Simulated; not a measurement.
# Pt4La4Ge4, PBE with spin-orbit coupling: a self-consistent calculation at fixed positions

Program: an electronic-structure code (development build), plane waves with its own PAW datasets. The cell is a known structure type with other elements put in, then strained and with its atoms displaced. It was generated, and needn't be a real material.

## Input

Lengths are in Å, energies in eV and positions fractional. Keys for the starting density, mixing and convergence are left out.

```yaml
crystal:
  lattice:
    - [6.845376, -0.079817, 0.074748]
    - [-0.049209, 4.336371, -0.013553]
    - [0.079596, -0.023409, 7.582797]
  atoms:
    - { symbol: Pt, position: [0.721682, 0.24396, 0.585225] }
    - { symbol: Pt, position: [0.823516, 0.807839, 0.141722] }
    - { symbol: Pt, position: [0.189292, 0.210943, 0.895489] }
    - { symbol: Pt, position: [0.282131, 0.76664, 0.414566] }
    - { symbol: La, position: [0.525187, 0.234209, 0.176186] }
    - { symbol: La, position: [0.029985, 0.749191, 0.719646] }
    - { symbol: La, position: [0.001424, 0.258922, 0.329217] }
    - { symbol: La, position: [0.516465, 0.782396, 0.810256] }
    - { symbol: Ge, position: [0.80924, 0.260502, 0.924275] }
    - { symbol: Ge, position: [0.698674, 0.744488, 0.400898] }
    - { symbol: Ge, position: [0.311025, 0.238329, 0.564762] }
    - { symbol: Ge, position: [0.194346, 0.813404, 0.087577] }
kpoints:
  mp_grid: { grid: [3, 4, 3], shift: [0.0, 0.0, 0.5] }
magnetization:
  noncollinear: true
  spin_orbit: true
scf:
  occupations: { method: fermi_dirac }
hamiltonian:
  pseudopotentials: { kind: paw_fr }
  xc: pbe
basis:
  ecutwfc: 420
```

## Result

- Free energy: -92438.9892 eV per cell, -7703.2491 eV per atom (its zero depends on the PAW datasets)
- Energy extrapolated to zero smearing: -92438.8712 eV per cell
- Valence electrons: 172
- k-points at the start of the run: 19
- Spin: spinor wavefunctions, with every site's spin moment under 0.01 μB

Electrons near each atom are the smooth valence density's integral over a sphere (radii in Å: Pt 1.40, La 1.40, Ge 1.40). The spheres may overlap, only waves up to 11 Å⁻¹ are summed, and the values aren't ionic charges.

| Atom | Electrons |
|---|---|
| Pt 1 | 17.21 |
| Pt 2 | 17.53 |
| Pt 3 | 17.38 |
| Pt 4 | 17.27 |
| La 5 | 8.50 |
| La 6 | 8.57 |
| La 7 | 8.60 |
| La 8 | 8.41 |
| Ge 9 | 13.34 |
| Ge 10 | 13.68 |
| Ge 11 | 13.41 |
| Ge 12 | 13.51 |

Long-wave Fourier components of the smooth valence density, as its integral over the cell times exp(-iG·r), in electrons:

| h k l | d, Å | Re | Im |
|---|---|---|---|
| 0 0 1 | 7.581 | -3.42 | -4.81 |
| 1 0 0 | 6.843 | 7.38 | 0.27 |
| 1 0 1 | 5.134 | 22.7 | -1.17 |
| 1 0 -1 | 5.027 | 11.5 | 0.73 |
| 0 1 0 | 4.335 | 16.1 | -1.60 |
| 0 0 2 | 3.791 | 19.3 | 3.49 |
| 0 1 -1 | 3.773 | -23.4 | 2.18 |
| 0 1 1 | 3.754 | 37.7 | -4.42 |
| 1 -1 0 | 3.701 | -1.53 | -5.63 |
| 1 1 0 | 3.625 | 5.15 | -4.61 |
| 2 0 0 | 3.421 | -50.9 | -1.39 |
| 1 -1 1 | 3.348 | 3.36 | -6.90 |
| 1 0 2 | 3.346 | 6.32 | -5.90 |
| 1 -1 -1 | 3.304 | 6.60 | 2.49 |

This state isn't known to be the ground state.
